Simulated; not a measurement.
# Na2Eu2O2, r2SCAN: a self-consistent calculation at fixed positions

Program: an electronic-structure code (development build), plane waves with its own PAW datasets. The cell is a known structure type with other elements put in, at an estimated volume. It was generated, and needn't be a real material.

## Input

Lengths are in Å, energies in eV and positions fractional. Keys for the starting density, mixing and convergence are left out.

```yaml
crystal:
  lattice:
    - [3.60496, 0.0, 0.0]
    - [0.0, 3.60496, 0.0]
    - [0.0, 0.0, 8.585195]
  atoms:
    - { symbol: Na, position: [0.75, 0.75, 0.38386] }
    - { symbol: Na, position: [0.25, 0.25, 0.61614] }
    - { symbol: Eu, position: [0.25, 0.25, 0.17918] }
    - { symbol: Eu, position: [0.75, 0.75, 0.82082] }
    - { symbol: O, position: [0.75, 0.25, 0.5] }
    - { symbol: O, position: [0.25, 0.75, 0.5] }
kpoints:
  mp_grid: { grid: [5, 5, 2], shift: [0.5, 0.5, 0.0] }
magnetization:
  spin_polarized: false
scf:
  occupations: { method: gaussian, width: 0.0405 }
hamiltonian:
  pseudopotentials: { kind: paw }
  xc: r2scan
basis:
  ecutwfc: 500
```

## Result

- Free energy: -21655.8275 eV per cell, -3609.3046 eV per atom (its zero depends on the PAW datasets)
- Energy extrapolated to zero smearing: -21655.8187 eV per cell
- Valence electrons: 64
- k-points at the start of the run: 26 (the crystal's symmetry wasn't imposed)
- Spin: not polarised

Electrons near each atom are the smooth valence density's integral over a sphere (radii in Å: Na 1.40, Eu 1.40, O 0.95). The spheres may overlap, only waves up to 11 Å⁻¹ are summed, and the values aren't ionic charges.

| Atom | Electrons |
|---|---|
| Na 1 | 9.16 |
| Na 2 | 9.16 |
| Eu 3 | 14.68 |
| Eu 4 | 14.68 |
| O 5 | 5.54 |
| O 6 | 5.54 |

Long-wave Fourier components of the smooth valence density, as its integral over the cell times exp(-iG·r), in electrons:

| h k l | d, Å | Re | Im |
|---|---|---|---|
| 0 0 1 | 8.585 | -11.1 | 0.00 |
| 0 0 2 | 4.293 | -2.82 | 0.00 |
| 0 1 1 | 3.324 | -9.42 | 0.02 |
| 0 1 -1 | 3.324 | 9.43 | 0.02 |
| 1 0 1 | 3.324 | -9.43 | -0.02 |
| 1 0 -1 | 3.324 | 9.42 | -0.02 |
| 0 0 3 | 2.862 | -19.4 | 0.00 |
| 0 1 2 | 2.761 | -26.5 | 0.02 |
| 0 1 -2 | 2.761 | 26.5 | 0.01 |
| 1 0 2 | 2.761 | -26.5 | -0.02 |
| 1 0 -2 | 2.761 | 26.5 | -0.02 |
| 1 1 0 | 2.549 | -21.0 | -0.01 |
| 1 -1 0 | 2.549 | 21.0 | 0.00 |
| 1 1 1 | 2.444 | -5.38 | 0.00 |

This state isn't known to be the ground state.
